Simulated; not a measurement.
# MnF6Zn, r2SCAN: a self-consistent calculation at fixed positions

Program: an electronic-structure code (development build), plane waves with its own PAW datasets. The cell is a known structure type with other elements put in, at an estimated volume. It was generated, and needn't be a real material.

## Input

Lengths are in Å, energies in eV and positions fractional. Keys for the starting density, mixing and convergence are left out.

```yaml
crystal:
  lattice:
    - [2.46013166, 4.26107112, 0.0]
    - [-2.46013166, 4.26107112, 0.0]
    - [0.0, -2.84071074, 4.45436851]
  atoms:
    - { symbol: Mn, position: [0.5, 0.5, 0.5] }
    - { symbol: F, position: [0.239, 0.619, 0.76] }
    - { symbol: F, position: [0.902, 0.239, 0.76] }
    - { symbol: F, position: [0.619, 0.902, 0.76] }
    - { symbol: F, position: [0.761, 0.381, 0.24] }
    - { symbol: F, position: [0.098, 0.761, 0.24] }
    - { symbol: F, position: [0.381, 0.098, 0.24] }
    - { symbol: Zn, position: [0.0, 0.0, 0.0] }
kpoints:
  mp_grid: { grid: [5, 5, 4], shift: [0.0, 0.0, 0.0] }
magnetization:
  spin_polarized: false
scf:
  occupations: { method: gaussian, width: 0.1834 }
  lower_state_search: "off"
hamiltonian:
  pseudopotentials: { kind: paw }
  xc: r2scan
basis:
  ecutwfc: 500
```

## Result

- Free energy: -12086.8239 eV per cell, -1510.8530 eV per atom (its zero depends on the PAW datasets)
- Energy extrapolated to zero smearing: -12086.6922 eV per cell
- Valence electrons: 69
- k-points at the start of the run: 51
- Spin: not polarised

Electrons near each atom are the smooth valence density's integral over a sphere (radii in Å: Mn 1.40, F 0.96, Zn 1.40). The spheres may overlap, only waves up to 11 Å⁻¹ are summed, and the values aren't ionic charges.

| Atom | Electrons |
|---|---|
| Mn 1 | 14.45 |
| F 2 | 6.71 |
| F 3 | 6.70 |
| F 4 | 6.71 |
| F 5 | 6.71 |
| F 6 | 6.70 |
| F 7 | 6.71 |
| Zn 8 | 12.89 |

Long-wave Fourier components of the smooth valence density, as its integral over the cell times exp(-iG·r), in electrons:

| h k l | d, Å | Re | Im |
|---|---|---|---|
| 0 0 1 | 4.454 | 0.07 | 0.00 |
| 1 0 0 | 4.060 | -0.31 | 0.00 |
| 0 1 0 | 4.060 | -0.31 | 0.00 |
| 1 1 -1 | 4.060 | -0.31 | 0.00 |
| 1 0 -1 | 3.593 | 23.2 | 0.00 |
| 0 1 -1 | 3.593 | 23.2 | 0.00 |
| 1 1 0 | 3.593 | 23.2 | 0.00 |
| 0 1 1 | 2.629 | 14.5 | 0.00 |
| 1 0 1 | 2.629 | 14.5 | 0.00 |
| 1 1 -2 | 2.629 | 14.5 | 0.00 |
| 1 -1 0 | 2.460 | 2.39 | 0.00 |
| 2 1 -1 | 2.460 | 2.39 | 0.00 |
| 1 2 -1 | 2.460 | 2.39 | 0.00 |
| 1 0 -2 | 2.264 | -2.30 | 0.00 |

This state isn't known to be the ground state.
